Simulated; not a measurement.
# Cl2Sr2Se2Cu2, PBE: a self-consistent calculation at fixed positions

Program: an electronic-structure code (development build), plane waves with its own PAW datasets. The cell is a known structure type with other elements put in, then strained and with its atoms displaced. It was generated, and needn't be a real material.

## Input

Lengths are in Å, energies in eV and positions fractional. Keys for the starting density, mixing and convergence are left out.

```yaml
crystal:
  lattice:
    - [4.337749, -0.005416, -0.008406]
    - [-0.005416, 4.32701, -0.000899]
    - [-0.018293, -0.001957, 9.437393]
  atoms:
    - { symbol: Cl, position: [0.238115, 0.745998, 0.502816] }
    - { symbol: Cl, position: [0.760933, 0.269492, 0.492432] }
    - { symbol: Sr, position: [0.266376, 0.241512, 0.170252] }
    - { symbol: Sr, position: [0.733179, 0.743423, 0.83623] }
    - { symbol: Se, position: [0.239478, 0.264574, 0.661087] }
    - { symbol: Se, position: [0.738314, 0.760291, 0.330438] }
    - { symbol: Cu, position: [0.268432, 0.716025, 0.998688] }
    - { symbol: Cu, position: [0.754607, 0.254419, 0.01192] }
kpoints:
  mp_grid: { grid: [4, 4, 2], shift: [0.5, 0.0, 0.0] }
magnetization:
  spin_polarized: true
  magnetic_field: 49.57
scf:
  occupations: { method: fermi_dirac }
hamiltonian:
  pseudopotentials: { kind: paw }
  xc: pbe
basis:
  ecutwfc: 420
```

## Result

- Free energy: -33432.9027 eV per cell, -4179.1128 eV per atom (its zero depends on the PAW datasets)
- Energy extrapolated to zero smearing: -33432.7804 eV per cell
- Valence electrons: 104
- k-points at the start of the run: 16
- Spin: collinear
- Total spin moment of the cell: about 0.1 μB

Electrons near each atom are the smooth valence density's integral over a sphere (radii in Å: Cl 1.28, Sr 1.40, Se 1.40, Cu 1.40). The spheres may overlap, only waves up to 11 Å⁻¹ are summed, and the values aren't ionic charges. The spin moments are the program's own, from other spheres that don't overlap.

| Atom | Electrons | Spin moment, μB |
|---|---|---|
| Cl 1 | 6.18 | 0.01 |
| Cl 2 | 6.18 | 0.01 |
| Sr 3 | 8.20 | 0.00 |
| Sr 4 | 8.17 | 0.00 |
| Se 5 | 14.79 | 0.01 |
| Se 6 | 14.80 | 0.01 |
| Cu 7 | 18.50 | 0.00 |
| Cu 8 | 18.48 | 0.00 |

Long-wave Fourier components of the smooth valence density, as its integral over the cell times exp(-iG·r), in electrons:

| h k l | d, Å | Re | Im |
|---|---|---|---|
| 0 0 1 | 9.437 | 17.3 | -2.03 |
| 0 0 2 | 4.719 | 24.2 | -2.34 |
| 1 0 0 | 4.338 | -2.19 | 0.11 |
| 0 1 0 | 4.327 | -4.99 | -0.30 |
| 1 0 -1 | 3.947 | -15.6 | -0.64 |
| 1 0 1 | 3.936 | 10.2 | 2.31 |
| 0 1 -1 | 3.934 | -12.5 | 2.59 |
| 0 1 1 | 3.933 | 6.60 | -1.76 |
| 1 0 -2 | 3.200 | 25.9 | 0.68 |
| 0 1 -2 | 3.190 | 25.9 | -1.92 |
| 0 1 2 | 3.188 | -34.1 | 0.26 |
| 1 0 2 | 3.187 | -26.2 | -2.22 |
| 0 0 3 | 3.146 | 34.4 | -0.86 |
| 1 -1 0 | 3.067 | -4.68 | 7.22 |

This state isn't known to be the ground state.
